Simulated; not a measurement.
# La2Cu2Ga6, a composed functional +U: a self-consistent calculation at fixed positions

Program: an electronic-structure code (development build), plane waves with its own PAW datasets. The cell is strained, with displaced atoms. It was generated, and needn't be a real material.

## Input

Lengths are in Å, energies in eV and positions fractional. Keys for the starting density, mixing and convergence are left out.

```yaml
crystal:
  lattice:
    - [-1.957835, 6.294768, 5.176956]
    - [4.330577, 0.069071, 0.085154]
    - [2.095976, 2.134957, -5.16546]
  atoms:
    - { symbol: La, position: [0.090272, 0.162912, 0.860125] }
    - { symbol: La, position: [0.55235, 0.160292, 0.305222] }
    - { symbol: Cu, position: [0.268671, 0.481956, 0.247824] }
    - { symbol: Cu, position: [0.735983, 0.529985, 0.678505] }
    - { symbol: Ga, position: [0.458931, 0.384634, 0.663499] }
    - { symbol: Ga, position: [0.945382, 0.374089, 0.230404] }
    - { symbol: Ga, position: [0.178395, 0.889343, 0.450046] }
    - { symbol: Ga, position: [0.692919, 0.891884, 0.905471] }
    - { symbol: Ga, position: [0.40023, 0.806156, 0.88158] }
    - { symbol: Ga, position: [0.896141, 0.797423, 0.400845] }
kpoints:
  mp_grid: { grid: [3, 5, 4], shift: [0.0, 0.0, 0.0] }
magnetization:
  spin_polarized: false
scf:
  occupations: { method: fermi_dirac }
  lower_state_search: "off"
hamiltonian:
  pseudopotentials: { kind: paw }
  xc: { exchange: { rpw86: 0.21, rpbe: 0.79 }, correlation: pbe }
  hubbard:
    projectors: all-electron-ortho-atomic
    sites: [{ species: Cu, l: d, u_eff: 2.14 }]
basis:
  ecutwfc: 420
```

## Result

- Free energy: -48574.9177 eV per cell, -4857.4918 eV per atom (its zero depends on the PAW datasets)
- Energy extrapolated to zero smearing: -48574.8548 eV per cell
- Valence electrons: 138
- k-points at the start of the run: 31
- Spin: not polarised

Electrons near each atom are the smooth valence density's integral over a sphere (radii in Å: La 1.40, Cu 1.40, Ga 1.40). The spheres may overlap, only waves up to 11 Å⁻¹ are summed, and the values aren't ionic charges.

| Atom | Electrons |
|---|---|
| La 1 | 8.18 |
| La 2 | 8.25 |
| Cu 3 | 18.75 |
| Cu 4 | 18.78 |
| Ga 5 | 12.32 |
| Ga 6 | 12.16 |
| Ga 7 | 12.30 |
| Ga 8 | 12.14 |
| Ga 9 | 12.36 |
| Ga 10 | 12.44 |

Eigenvalues of the Hubbard occupation matrices (for one spin):

- Cu 3 3d: 0.96 0.97 0.97 0.97 0.98
- Cu 4 3d: 0.96 0.97 0.98 0.98 0.98

Long-wave Fourier components of the smooth valence density, as its integral over the cell times exp(-iG·r), in electrons:

| h k l | d, Å | Re | Im |
|---|---|---|---|
| 1 0 0 | 7.816 | -4.17 | -0.25 |
| 0 0 1 | 5.354 | -11.8 | -0.68 |
| 1 0 -1 | 5.208 | 13.7 | 21.6 |
| 0 1 0 | 4.053 | -18.2 | 9.68 |
| 1 -1 -1 | 3.941 | -27.7 | 22.1 |
| 2 0 0 | 3.908 | -15.9 | 8.70 |
| 1 0 1 | 3.903 | -29.3 | -23.3 |
| 0 1 1 | 3.808 | 0.72 | 2.47 |
| 1 -1 0 | 3.760 | 9.14 | -1.50 |
| 2 0 -1 | 3.737 | -6.57 | 1.54 |
| 1 1 0 | 3.455 | -1.70 | -0.07 |
| 2 -1 -1 | 3.286 | 8.78 | -0.48 |
| 1 1 1 | 3.068 | 14.8 | -4.24 |
| 2 -1 0 | 2.971 | 16.9 | 2.38 |

This state isn't known to be the ground state.
